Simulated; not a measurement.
# RuCuF4, PBE +U: a self-consistent calculation at fixed positions

Program: an electronic-structure code (development build), plane waves with its own PAW datasets. The cell is a crystal's, with a point defect. It was generated, and needn't be a real material.

## Input

Lengths are in Å, energies in eV and positions fractional. Keys for the starting density, mixing and convergence are left out.

```yaml
crystal:
  lattice:
    - [4.714899, -0.056425, -0.02289]
    - [-0.05581, 4.613609, -0.002018]
    - [-0.412558, 0.003275, 3.388185]
  atoms:
    - { symbol: Ru, position: [0.000585, 0.989905, 0.976235], spin: 2.0 }
    - { symbol: Cu, position: [0.502147, 0.486016, 0.492614], spin: -1.0 }
    - { symbol: F, position: [0.292229, 0.298871, 0.026151], spin: 0.0 }
    - { symbol: F, position: [0.175801, 0.786798, 0.43772], spin: 0.0 }
    - { symbol: F, position: [0.69506, 0.689507, 0.970066], spin: 0.0 }
    - { symbol: F, position: [0.809049, 0.203217, 0.579471], spin: 0.0 }
kpoints:
  mp_grid: { grid: [4, 4, 5], shift: [0.0, 0.5, 0.5] }
magnetization:
  spin_polarized: true
scf:
  occupations: { method: fermi_dirac }
hamiltonian:
  pseudopotentials: { kind: paw }
  xc: pbe
  hubbard:
    projectors: all-electron-ortho-atomic
    sites:
      - { species: Cu, l: d, u_eff: 4.07 }
      - { species: Ru, l: d, u_eff: 1.25 }
    double_counting: amf
basis:
  ecutwfc: 420
```

## Result

- Free energy: -15734.1339 eV per cell, -2622.3556 eV per atom (its zero depends on the PAW datasets)
- Energy extrapolated to zero smearing: -15734.1050 eV per cell
- Valence electrons: 63
- k-points at the start of the run: 40
- Spin: collinear
- Total spin moment of the cell: about 1.0 μB

Electrons near each atom are the smooth valence density's integral over a sphere (radii in Å: Ru 1.40, Cu 1.40, F 0.96). The spheres may overlap, only waves up to 11 Å⁻¹ are summed, and the values aren't ionic charges. The spin moments are the program's own, from other spheres that don't overlap.

| Atom | Electrons | Spin moment, μB |
|---|---|---|
| Ru 1 | 15.57 | 0.90 |
| Cu 2 | 18.52 | -0.55 |
| F 3 | 6.76 | 0.01 |
| F 4 | 6.75 | 0.03 |
| F 5 | 6.75 | 0.00 |
| F 6 | 6.81 | 0.03 |

Long-wave Fourier components of the smooth valence density, as its integral over the cell times exp(-iG·r), in electrons:

| h k l | d, Å | Re | Im |
|---|---|---|---|
| 1 0 0 | 4.676 | -2.67 | 0.26 |
| 0 1 0 | 4.613 | -4.99 | -0.70 |
| 0 0 1 | 3.386 | -3.71 | 1.56 |
| 1 -1 0 | 3.324 | 27.8 | -2.33 |
| 1 1 0 | 3.245 | 27.2 | 1.91 |
| 1 0 -1 | 2.923 | 22.3 | -2.27 |
| 0 1 -1 | 2.731 | 14.2 | -0.79 |
| 0 1 1 | 2.728 | 19.0 | 3.40 |
| 1 0 1 | 2.592 | 9.61 | 1.46 |
| 1 -1 -1 | 2.485 | 13.3 | 0.87 |
| 1 1 -1 | 2.453 | -22.8 | -2.85 |
| 2 0 0 | 2.338 | 6.46 | -1.58 |
| 0 2 0 | 2.306 | 4.77 | 2.12 |
| 1 -1 1 | 2.274 | 7.50 | 1.26 |

This state isn't known to be the ground state.
